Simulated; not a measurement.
# K2H2O8, a composed functional: a self-consistent calculation at fixed positions

Program: an electronic-structure code (development build), plane waves with its own PAW datasets. The cell is a known structure type with other elements put in, then strained and with its atoms displaced. It was generated, and needn't be a real material.

## Input

Lengths are in Å, energies in eV and positions fractional. Keys for the starting density, mixing and convergence are left out.

```yaml
crystal:
  lattice:
    - [-0.038352, 5.211086, -0.065744]
    - [5.245337, -0.038352, -0.013321]
    - [2.618232, 2.659111, -5.909265]
  atoms:
    - { symbol: K, position: [0.511787, 0.523088, 0.991598] }
    - { symbol: K, position: [0.271576, 0.802975, 0.47354] }
    - { symbol: H, position: [0.998956, 0.96104, 0.026006] }
    - { symbol: H, position: [0.693579, 0.235071, 0.524046] }
    - { symbol: O, position: [0.22204, 0.345738, 0.847428] }
    - { symbol: O, position: [0.054237, 0.183201, 0.361027] }
    - { symbol: O, position: [0.928327, 0.758553, 0.878707] }
    - { symbol: O, position: [0.573208, 0.41648, 0.362833] }
    - { symbol: O, position: [0.559341, 0.930778, 0.641629] }
    - { symbol: O, position: [0.669844, 0.00171, 0.138784] }
    - { symbol: O, position: [0.804846, 0.492361, 0.602996] }
    - { symbol: O, position: [0.163613, 0.792322, 0.193237] }
kpoints:
  mp_grid: { grid: [4, 4, 3], shift: [0.0, 0.5, 0.5] }
magnetization:
  spin_polarized: false
scf:
  occupations: { method: gaussian, width: 0.2241 }
  lower_state_search: "off"
hamiltonian:
  pseudopotentials: { kind: paw }
  xc: { exchange: { b88: 0.12, pbe: 0.88 }, correlation: lyp }
basis:
  ecutwfc: 420
```

## Result

- Free energy: -7623.1350 eV per cell, -635.2613 eV per atom (its zero depends on the PAW datasets)
- Energy extrapolated to zero smearing: -7622.8227 eV per cell
- Valence electrons: 68
- k-points at the start of the run: 24
- Spin: not polarised

Electrons near each atom are the smooth valence density's integral over a sphere (radii in Å: K 1.40, H 0.66, O 0.95). The spheres may overlap, only waves up to 11 Å⁻¹ are summed, and the values aren't ionic charges.

| Atom | Electrons |
|---|---|
| K 1 | 8.05 |
| K 2 | 8.11 |
| H 3 | 0.38 |
| H 4 | 0.45 |
| O 5 | 5.14 |
| O 6 | 5.15 |
| O 7 | 5.19 |
| O 8 | 5.18 |
| O 9 | 5.22 |
| O 10 | 5.20 |
| O 11 | 5.14 |
| O 12 | 5.19 |

Long-wave Fourier components of the smooth valence density, as its integral over the cell times exp(-iG·r), in electrons:

| h k l | d, Å | Re | Im |
|---|---|---|---|
| 0 0 1 | 5.868 | -2.29 | -2.72 |
| 1 0 1 | 4.806 | -3.49 | 1.24 |
| 0 1 1 | 4.798 | -4.75 | -3.98 |
| 0 1 0 | 4.779 | -2.74 | 7.46 |
| 1 0 0 | 4.718 | -4.32 | -0.97 |
| 1 -1 0 | 3.724 | 0.96 | -2.60 |
| 1 1 1 | 3.669 | -3.39 | -1.02 |
| 1 0 2 | 3.167 | 4.41 | 7.51 |
| 1 -1 1 | 3.164 | 11.5 | 5.31 |
| 0 1 2 | 3.144 | 2.02 | -5.09 |
| 1 1 2 | 3.141 | 8.25 | 0.40 |
| 0 1 -1 | 3.128 | -0.93 | 6.89 |
| 1 -1 -1 | 3.124 | 12.3 | 1.29 |
| 1 0 -1 | 3.091 | 2.82 | 0.44 |

This state isn't known to be the ground state.
